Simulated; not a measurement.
# I3Nb4Se4, PBE: a self-consistent calculation at fixed positions

Program: an electronic-structure code (development build), plane waves with its own PAW datasets. The cell is a crystal's, with a point defect. It was generated, and needn't be a real material.

## Input

Lengths are in Å, energies in eV and positions fractional. Keys for the starting density, mixing and convergence are left out.

```yaml
crystal:
  lattice:
    - [0.003978, 5.471162, 5.567709]
    - [5.529458, 0.201183, 5.370503]
    - [5.797699, 5.542198, -0.067058]
  atoms:
    - { symbol: I, position: [0.629734, 0.126642, 0.1285] }
    - { symbol: I, position: [0.125148, 0.126778, 0.622055] }
    - { symbol: I, position: [0.12129, 0.625458, 0.128867] }
    - { symbol: Nb, position: [0.399393, 0.395881, 0.405843] }
    - { symbol: Nb, position: [0.793057, 0.403036, 0.389707] }
    - { symbol: Nb, position: [0.392634, 0.397228, 0.802879] }
    - { symbol: Nb, position: [0.408931, 0.797181, 0.401408] }
    - { symbol: Se, position: [0.635338, 0.631801, 0.638341] }
    - { symbol: Se, position: [0.097575, 0.641866, 0.630394] }
    - { symbol: Se, position: [0.637372, 0.64578, 0.093751] }
    - { symbol: Se, position: [0.630284, 0.098579, 0.640508] }
kpoints:
  mp_grid: { grid: [3, 3, 3], shift: [0.5, 0.0, 0.5] }
magnetization:
  spin_polarized: false
scf:
  occupations: { method: methfessel_paxton, width: 0.0587 }
  lower_state_search: "off"
hamiltonian:
  pseudopotentials: { kind: paw }
  xc: pbe
total_charge: -2
basis:
  ecutwfc: 420
```

## Result

- Free energy: -62612.2566 eV per cell, -5692.0233 eV per atom (its zero depends on the PAW datasets)
- Energy extrapolated to zero smearing: -62612.2579 eV per cell
- Valence electrons: 169
- k-points at the start of the run: 14
- Spin: not polarised

Electrons near each atom are the smooth valence density's integral over a sphere (radii in Å: I 1.40, Nb 1.40, Se 1.40). The spheres may overlap, only waves up to 11 Å⁻¹ are summed, and the values aren't ionic charges.

| Atom | Electrons |
|---|---|
| I 1 | 15.16 |
| I 2 | 15.17 |
| I 3 | 15.15 |
| Nb 4 | 11.32 |
| Nb 5 | 11.35 |
| Nb 6 | 11.30 |
| Nb 7 | 11.33 |
| Se 8 | 15.11 |
| Se 9 | 15.14 |
| Se 10 | 15.14 |
| Se 11 | 15.19 |

Long-wave Fourier components of the smooth valence density, as its integral over the cell times exp(-iG·r), in electrons:

| h k l | d, Å | Re | Im |
|---|---|---|---|
| 0 0 1 | 6.522 | -29.9 | 4.56 |
| 1 1 1 | 6.428 | -10.0 | 15.8 |
| 1 0 0 | 6.417 | -30.0 | 5.58 |
| 0 1 0 | 6.120 | -28.9 | 5.45 |
| 0 1 1 | 5.651 | 7.08 | 14.7 |
| 1 1 0 | 5.497 | 4.85 | 14.7 |
| 1 0 1 | 5.400 | 8.16 | 14.4 |
| 1 0 -1 | 4.039 | -8.74 | 2.45 |
| 1 1 2 | 4.006 | 16.8 | -0.42 |
| 2 1 1 | 3.902 | 17.0 | -0.03 |
| 1 2 1 | 3.849 | 15.6 | -1.96 |
| 1 -1 0 | 3.810 | -7.23 | -0.40 |
| 0 1 -1 | 3.804 | -7.69 | 0.00 |
| 0 1 2 | 3.472 | 15.8 | -2.98 |

This state isn't known to be the ground state.
